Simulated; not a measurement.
# Pd, a composed functional: a self-consistent calculation at fixed positions

Program: an electronic-structure code (development build), plane waves with its own PAW datasets. The cell is a known structure type with other elements put in, then strained and with its atoms displaced. It was generated, and needn't be a real material.

## Input

Lengths are in Å, energies in eV and positions fractional. Keys for the starting density, mixing and convergence are left out.

```yaml
crystal:
  lattice:
    - [-1.455826, 1.457466, 1.459081]
    - [1.459086, -1.454374, 1.459249]
    - [1.457309, 1.455857, -1.45599]
  atoms:
    - { symbol: Pd, position: [0.042967, 0.023162, 0.010225] }
kpoints:
  mp_grid: { grid: [8, 8, 9], shift: [0.0, 0.5, 0.0] }
magnetization:
  spin_polarized: false
scf:
  occupations: { method: fermi_dirac, width: 0.0139 }
  lower_state_search: "off"
hamiltonian:
  pseudopotentials: { kind: paw }
  xc: { exchange: { rpbe: 0.63, slater: 0.37 }, correlation: pbesol }
basis:
  ecutwfc: 420
```

## Result

- Free energy: -6919.4081 eV per cell, -6919.4081 eV per atom (its zero depends on the PAW datasets)
- Energy extrapolated to zero smearing: -6919.4077 eV per cell
- Valence electrons: 18
- k-points at the start of the run: 288
- Spin: not polarised

Electrons near each atom are the smooth valence density's integral over a sphere (radii in Å: Pd 1.40). The spheres may overlap, only waves up to 11 Å⁻¹ are summed, and the values aren't ionic charges.

| Atom | Electrons |
|---|---|
| Pd 1 | 17.84 |

Long-wave Fourier components of the smooth valence density, as its integral over the cell times exp(-iG·r), in electrons:

| h k l | d, Å | Re | Im |
|---|---|---|---|
| 0 1 0 | 2.065 | 7.66 | -1.12 |
| 1 0 0 | 2.064 | 7.45 | -2.06 |
| 0 0 1 | 2.062 | 7.70 | -0.49 |
| 1 0 -1 | 2.061 | 7.55 | -1.57 |
| 1 -1 0 | 2.060 | 7.65 | -0.96 |
| 0 1 -1 | 2.060 | 7.68 | -0.63 |
| 1 1 -1 | 1.459 | 3.71 | -1.36 |
| 1 -1 -1 | 1.458 | 3.93 | -0.24 |
| 1 -1 1 | 1.457 | 3.86 | -0.74 |
| 1 1 0 | 1.193 | 1.83 | -0.81 |
| 0 1 1 | 1.192 | 1.94 | -0.41 |
| 1 0 1 | 1.192 | 1.88 | -0.65 |
| 0 2 -1 | 1.191 | 1.93 | -0.45 |
| 2 0 -1 | 1.191 | 1.76 | -0.91 |

This state isn't known to be the ground state.
